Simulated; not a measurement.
# Li2Hg8, HSE06: a self-consistent calculation at fixed positions

Program: an electronic-structure code (development build), plane waves with its own PAW datasets. The cell is a known structure type with other elements put in, at an estimated volume. It was generated, and needn't be a real material.

## Input

Lengths are in Å, energies in eV and positions fractional. Keys for the starting density, mixing and convergence are left out.

```yaml
crystal:
  lattice:
    - [0.0, 6.071453, 0.0]
    - [5.924214, -3.035726, 0.0]
    - [-0.20453, 3.035726, -10.197291]
  atoms:
    - { symbol: Li, position: [0.9258, 0.75, 0.75] }
    - { symbol: Li, position: [0.0742, 0.25, 0.25] }
    - { symbol: Hg, position: [0.9698, 0.4509, 0.8035] }
    - { symbol: Hg, position: [0.3224, 0.0491, 0.6965] }
    - { symbol: Hg, position: [0.0302, 0.5491, 0.1965] }
    - { symbol: Hg, position: [0.6776, 0.9509, 0.3035] }
    - { symbol: Hg, position: [0.7493, 0.6467, 0.5765] }
    - { symbol: Hg, position: [0.6791, 0.8533, 0.9235] }
    - { symbol: Hg, position: [0.2507, 0.3533, 0.4235] }
    - { symbol: Hg, position: [0.3209, 0.1467, 0.0765] }
kpoints:
  mp_grid: { grid: [3, 2, 1], shift: [0, 0, 0] }
magnetization:
  spin_polarized: false
scf:
  occupations: { method: fermi_dirac }
hamiltonian:
  pseudopotentials: { kind: paw }
  xc: hse06
basis:
  ecutwfc: 420
```

## Result

The hybrid ran on the mesh above. Its free energy and density were then corrected to a 4×3×2 mesh, by adding the change that a PBE run showed between the two meshes.

- Free energy: -110940.3941 eV per cell, -11094.0394 eV per atom (its zero depends on the PAW datasets)
- Valence electrons: 166
- k-points at the start of the run: 4
- Spin: not polarised

Electrons near each atom are the smooth valence density's integral over a sphere (radii in Å: Li 1.40, Hg 1.40). The spheres may overlap, only waves up to 11 Å⁻¹ are summed, and the values aren't ionic charges.

| Atom | Electrons |
|---|---|
| Li 1 | 3.72 |
| Li 2 | 3.72 |
| Hg 3 | 18.51 |
| Hg 4 | 18.51 |
| Hg 5 | 18.51 |
| Hg 6 | 18.51 |
| Hg 7 | 18.52 |
| Hg 8 | 18.52 |
| Hg 9 | 18.52 |
| Hg 10 | 18.52 |

Long-wave Fourier components of the smooth valence density, as its integral over the cell times exp(-iG·r), in electrons:

| h k l | d, Å | Re | Im |
|---|---|---|---|
| 1 0 0 | 5.235 | 8.07 | 0.00 |
| 1 -1 1 | 5.235 | 8.05 | 0.00 |
| 1 0 1 | 5.211 | -6.25 | 0.00 |
| 1 -1 0 | 5.211 | 6.24 | 0.00 |
| 0 1 -1 | 5.167 | 25.3 | 0.00 |
| 0 0 2 | 5.099 | -19.0 | 0.00 |
| 0 1 1 | 5.078 | 4.39 | 0.00 |
| 1 0 -1 | 4.249 | 11.3 | 0.00 |
| 1 -1 2 | 4.249 | -11.3 | 0.00 |
| 1 0 2 | 4.211 | -43.4 | 0.00 |
| 1 -1 -1 | 4.211 | -43.4 | 0.00 |
| 0 1 -2 | 3.903 | 0.02 | 0.00 |
| 1 1 0 | 3.276 | -91.4 | 0.00 |
| 1 -2 1 | 3.276 | 91.4 | 0.00 |

This state isn't known to be the ground state.
